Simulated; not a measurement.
# Ta2O5, PBE: a self-consistent calculation at fixed positions

Program: an electronic-structure code (development build), plane waves with its own PAW datasets. The cell is strained, with displaced atoms. It was generated, and needn't be a real material.

## Input

Lengths are in Å, energies in eV and positions fractional. Keys for the starting density, mixing and convergence are left out.

```yaml
crystal:
  lattice:
    - [2.65133713, 2.35263197, -0.03357858]
    - [2.655722, -2.35750776, -0.02718366]
    - [1.92152345, 0.0058613, -5.69151281]
  atoms:
    - { symbol: Ta, position: [0.22065591, 0.20293662, 0.71996672] }
    - { symbol: Ta, position: [0.80279549, 0.76988131, 0.2589906] }
    - { symbol: O, position: [0.35655312, 0.01080327, 0.04963768] }
    - { symbol: O, position: [0.97477813, 0.63583739, 0.94198043] }
    - { symbol: O, position: [0.77838608, 0.42416874, 0.67734844] }
    - { symbol: O, position: [0.60340124, 0.22468859, 0.3140909] }
    - { symbol: O, position: [0.19739016, 0.81839379, 0.49957923] }
kpoints:
  mp_grid: { grid: [5, 5, 3], shift: [0.5, 0.5, 0.5] }
magnetization:
  spin_polarized: false
scf:
  occupations: { method: gaussian, width: 0.0509 }
  lower_state_search: "off"
hamiltonian:
  pseudopotentials: { kind: paw }
  xc: pbe
basis:
  ecutwfc: 420
```

## Result

- Free energy: -22702.5747 eV per cell, -3243.2250 eV per atom (its zero depends on the PAW datasets)
- Energy extrapolated to zero smearing: -22702.5747 eV per cell
- Valence electrons: 56
- k-points at the start of the run: 38
- Spin: not polarised

Electrons near each atom are the smooth valence density's integral over a sphere (radii in Å: Ta 1.40, O 0.95). The spheres may overlap, only waves up to 11 Å⁻¹ are summed, and the values aren't ionic charges.

| Atom | Electrons |
|---|---|
| Ta 1 | 11.83 |
| Ta 2 | 11.78 |
| O 3 | 5.71 |
| O 4 | 5.73 |
| O 5 | 5.94 |
| O 6 | 5.93 |
| O 7 | 5.76 |

Long-wave Fourier components of the smooth valence density, as its integral over the cell times exp(-iG·r), in electrons:

| h k l | d, Å | Re | Im |
|---|---|---|---|
| 0 0 1 | 5.669 | -2.06 | -0.03 |
| 0 1 0 | 3.436 | 3.20 | 1.00 |
| 1 0 0 | 3.427 | 4.08 | -0.21 |
| 0 1 1 | 3.284 | 10.5 | -3.51 |
| 1 0 1 | 3.283 | 11.2 | 5.16 |
| 0 0 2 | 2.835 | -6.05 | -1.48 |
| 0 1 -1 | 2.683 | -6.96 | 7.41 |
| 1 0 -1 | 2.675 | -7.46 | -5.86 |
| 1 1 1 | 2.635 | 0.05 | -0.22 |
| 1 1 0 | 2.504 | -7.74 | -1.19 |
| 1 0 2 | 2.480 | -1.94 | -9.00 |
| 0 1 2 | 2.477 | -0.70 | 7.74 |
| 1 -1 0 | 2.355 | -2.46 | -15.8 |
| 1 1 2 | 2.290 | -3.70 | 0.07 |

This state isn't known to be the ground state.
